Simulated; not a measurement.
# Dy4As4Te4, PBE: a self-consistent calculation at fixed positions

Program: an electronic-structure code (development build), plane waves with its own PAW datasets. The cell matches entry 4321153 of the Crystallography Open Database, at 0.981 times its volume per atom.

## Input

Lengths are in Å, energies in eV and positions fractional. Keys for the starting density, mixing and convergence are left out.

```yaml
crystal:
  lattice:
    - [7.447168, 0.0, 0.0]
    - [0.0, 3.998862, 0.0]
    - [0.0, 0.0, 9.765944]
  atoms:
    - { symbol: Dy, position: [0.22995, 0.25, 0.34109] }
    - { symbol: Dy, position: [0.27005, 0.75, 0.84109] }
    - { symbol: Dy, position: [0.72995, 0.25, 0.15891] }
    - { symbol: Dy, position: [0.77005, 0.75, 0.65891] }
    - { symbol: As, position: [0.09664, 0.25, 0.03949] }
    - { symbol: As, position: [0.40336, 0.75, 0.53949] }
    - { symbol: As, position: [0.59664, 0.25, 0.46051] }
    - { symbol: As, position: [0.90336, 0.75, 0.96051] }
    - { symbol: Te, position: [0.08512, 0.25, 0.64832] }
    - { symbol: Te, position: [0.41488, 0.75, 0.14832] }
    - { symbol: Te, position: [0.58512, 0.25, 0.85168] }
    - { symbol: Te, position: [0.91488, 0.75, 0.35168] }
kpoints:
  mp_grid: { grid: [3, 5, 2], shift: [0.0, 0.5, 0.5] }
magnetization:
  spin_polarized: false
scf:
  occupations: { method: fermi_dirac }
  lower_state_search: "off"
hamiltonian:
  pseudopotentials: { kind: paw }
  xc: pbe
basis:
  ecutwfc: 420
```

## Result

- Free energy: -89764.4727 eV per cell, -7480.3727 eV per atom (its zero depends on the PAW datasets)
- Energy extrapolated to zero smearing: -89762.9595 eV per cell
- Valence electrons: 204
- k-points at the start of the run: 6
- Spin: not polarised

Electrons near each atom are the smooth valence density's integral over a sphere (radii in Å: Dy 1.40, As 1.40, Te 1.40). The spheres may overlap, only waves up to 11 Å⁻¹ are summed, and the values aren't ionic charges.

| Atom | Electrons |
|---|---|
| Dy 1 | 17.92 |
| Dy 2 | 17.92 |
| Dy 3 | 17.92 |
| Dy 4 | 17.92 |
| As 5 | 14.03 |
| As 6 | 14.03 |
| As 7 | 14.03 |
| As 8 | 14.03 |
| Te 9 | 14.21 |
| Te 10 | 14.21 |
| Te 11 | 14.21 |
| Te 12 | 14.21 |

Long-wave Fourier components of the smooth valence density, as its integral over the cell times exp(-iG·r), in electrons:

| h k l | d, Å | Re | Im |
|---|---|---|---|
| 1 0 1 | 5.922 | 9.59 | 0.00 |
| 1 0 -1 | 5.922 | 9.59 | 0.00 |
| 0 0 2 | 4.883 | 2.65 | 0.00 |
| 1 0 2 | 4.083 | 19.0 | 0.00 |
| 1 0 -2 | 4.083 | -19.0 | 0.00 |
| 2 0 0 | 3.724 | -18.8 | 0.00 |
| 0 1 1 | 3.701 | -24.1 | 0.00 |
| 0 1 -1 | 3.701 | 24.1 | 0.00 |
| 2 0 1 | 3.479 | 8.17 | 0.00 |
| 2 0 -1 | 3.479 | -8.17 | 0.00 |
| 1 1 1 | 3.314 | 17.7 | 0.00 |
| 1 1 -1 | 3.314 | 17.7 | 0.00 |
| 1 -1 1 | 3.314 | -17.7 | 0.00 |
| 1 -1 -1 | 3.314 | -17.7 | 0.00 |

This state isn't known to be the ground state.
